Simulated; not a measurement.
# Rh4Ta4, a composed functional: a self-consistent calculation at fixed positions

Program: an electronic-structure code (development build), plane waves with its own PAW datasets. The cell is a known structure type with other elements put in, at an estimated volume. It was generated, and needn't be a real material.

## Input

Lengths are in Å, energies in eV and positions fractional. Keys for the starting density, mixing and convergence are left out.

```yaml
crystal:
  lattice:
    - [4.767937, 0.0, 0.0]
    - [0.0, 4.767937, 0.0]
    - [0.0, 0.0, 4.767937]
  atoms:
    - { symbol: Rh, position: [0.1, 0.1, 0.1] }
    - { symbol: Rh, position: [0.4, 0.9, 0.6] }
    - { symbol: Rh, position: [0.6, 0.4, 0.9] }
    - { symbol: Rh, position: [0.9, 0.6, 0.4] }
    - { symbol: Ta, position: [0.4, 0.4, 0.4] }
    - { symbol: Ta, position: [0.1, 0.6, 0.9] }
    - { symbol: Ta, position: [0.9, 0.1, 0.6] }
    - { symbol: Ta, position: [0.6, 0.9, 0.1] }
kpoints:
  mp_grid: { grid: [4, 4, 4], shift: [0.5, 0.5, 0.5] }
magnetization:
  spin_polarized: false
scf:
  occupations: { method: fermi_dirac }
  lower_state_search: "off"
hamiltonian:
  pseudopotentials: { kind: paw }
  xc:
    exchange: { pbe: { weight: 1.0, kappa: 0.756, mu: 0.2314 } }
    correlation: pbe
basis:
  ecutwfc: 420
```

## Result

- Free energy: -65429.3435 eV per cell, -8178.6679 eV per atom (its zero depends on the PAW datasets)
- Energy extrapolated to zero smearing: -65429.2454 eV per cell
- Valence electrons: 120
- k-points at the start of the run: 4
- Spin: not polarised

Electrons near each atom are the smooth valence density's integral over a sphere (radii in Å: Rh 1.40, Ta 1.40). The spheres may overlap, only waves up to 11 Å⁻¹ are summed, and the values aren't ionic charges.

| Atom | Electrons |
|---|---|
| Rh 1 | 17.03 |
| Rh 2 | 17.03 |
| Rh 3 | 17.03 |
| Rh 4 | 17.03 |
| Ta 5 | 11.90 |
| Ta 6 | 11.90 |
| Ta 7 | 11.90 |
| Ta 8 | 11.90 |

Long-wave Fourier components of the smooth valence density, as its integral over the cell times exp(-iG·r), in electrons:

| h k l | d, Å | Re | Im |
|---|---|---|---|
| 0 1 1 | 3.371 | 0.00 | -7.96 |
| 0 1 -1 | 3.371 | 0.00 | -7.96 |
| 1 0 1 | 3.371 | 0.00 | -7.96 |
| 1 0 -1 | 3.371 | 0.00 | 7.96 |
| 1 1 0 | 3.371 | 0.00 | -7.96 |
| 1 -1 0 | 3.371 | 0.00 | -7.96 |
| 1 1 1 | 2.753 | 8.52 | 12.9 |
| 1 1 -1 | 2.753 | 8.52 | -12.9 |
| 1 -1 1 | 2.753 | 8.52 | -12.9 |
| 1 -1 -1 | 2.753 | 8.52 | 12.9 |
| 0 0 2 | 2.384 | 16.4 | 0.00 |
| 0 2 0 | 2.384 | 16.4 | 0.00 |
| 2 0 0 | 2.384 | 16.4 | 0.00 |
| 0 1 2 | 2.132 | 0.00 | -34.6 |

This state isn't known to be the ground state.
